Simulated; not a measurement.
# Br5Au2Rb2Cl, r2SCAN: a self-consistent calculation at fixed positions

Program: an electronic-structure code (development build), plane waves with its own PAW datasets. The cell is a crystal's, with a point defect. It was generated, and needn't be a real material.

## Input

Lengths are in Å, energies in eV and positions fractional. Keys for the starting density, mixing and convergence are left out.

```yaml
crystal:
  lattice:
    - [0.008853, 6.965639, 0.003735]
    - [3.037988, -3.476113, 5.314671]
    - [5.134844, 3.486527, -5.30847]
  atoms:
    - { symbol: Br, position: [0.259545, 0.212019, 0.636653] }
    - { symbol: Br, position: [0.732373, 0.786722, 0.355546] }
    - { symbol: Au, position: [0.983772, 0.982833, 0.012555] }
    - { symbol: Rb, position: [0.822983, 0.265482, 0.717947] }
    - { symbol: Rb, position: [0.272857, 0.751949, 0.22289] }
    - { symbol: Au, position: [0.533002, 0.503225, 0.487133] }
    - { symbol: Br, position: [0.275233, 0.245196, 0.170109] }
    - { symbol: Br, position: [0.198783, 0.753232, 0.846466] }
    - { symbol: Br, position: [0.722931, 0.748463, 0.822569] }
    - { symbol: Cl, position: [0.820194, 0.290244, 0.168281] }
kpoints:
  mp_grid: { grid: [3, 3, 3], shift: [0.0, 0.0, 0.5] }
magnetization:
  spin_polarized: false
scf:
  occupations: { method: fermi_dirac, width: 0.0271 }
  lower_state_search: "off"
hamiltonian:
  pseudopotentials: { kind: paw }
  xc: r2scan
basis:
  ecutwfc: 500
```

## Result

- Free energy: -47939.7205 eV per cell, -4793.9720 eV per atom (its zero depends on the PAW datasets)
- Energy extrapolated to zero smearing: -47939.7205 eV per cell
- Valence electrons: 98
- k-points at the start of the run: 14
- Spin: not polarised

Electrons near each atom are the smooth valence density's integral over a sphere (radii in Å: Br 1.40, Au 1.40, Rb 1.40, Cl 1.28). The spheres may overlap, only waves up to 11 Å⁻¹ are summed, and the values aren't ionic charges.

| Atom | Electrons |
|---|---|
| Br 1 | 6.24 |
| Br 2 | 6.39 |
| Au 3 | 18.01 |
| Rb 4 | 7.48 |
| Rb 5 | 7.46 |
| Au 6 | 18.06 |
| Br 7 | 6.18 |
| Br 8 | 6.21 |
| Br 9 | 6.19 |
| Cl 10 | 6.18 |

Long-wave Fourier components of the smooth valence density, as its integral over the cell times exp(-iG·r), in electrons:

| h k l | d, Å | Re | Im |
|---|---|---|---|
| 0 0 1 | 7.090 | 4.08 | -3.34 |
| 0 1 0 | 5.882 | 0.60 | 1.97 |
| 1 0 0 | 5.829 | 3.75 | 4.38 |
| 1 -1 1 | 5.823 | -5.49 | 0.51 |
| 0 1 -1 | 5.314 | 27.0 | 3.68 |
| 1 0 1 | 5.266 | 28.1 | -1.04 |
| 1 -1 0 | 5.252 | 28.7 | -0.50 |
| 0 1 1 | 4.010 | 29.0 | 3.83 |
| 1 -1 2 | 4.000 | 34.9 | -1.42 |
| 1 0 -1 | 3.997 | 32.6 | -6.27 |
| 0 0 2 | 3.545 | 7.63 | -4.06 |
| 1 1 0 | 3.526 | 26.9 | -5.71 |
| 1 -2 1 | 3.519 | 28.4 | -5.56 |
| 0 1 -2 | 3.499 | 20.2 | 4.95 |

This state isn't known to be the ground state.
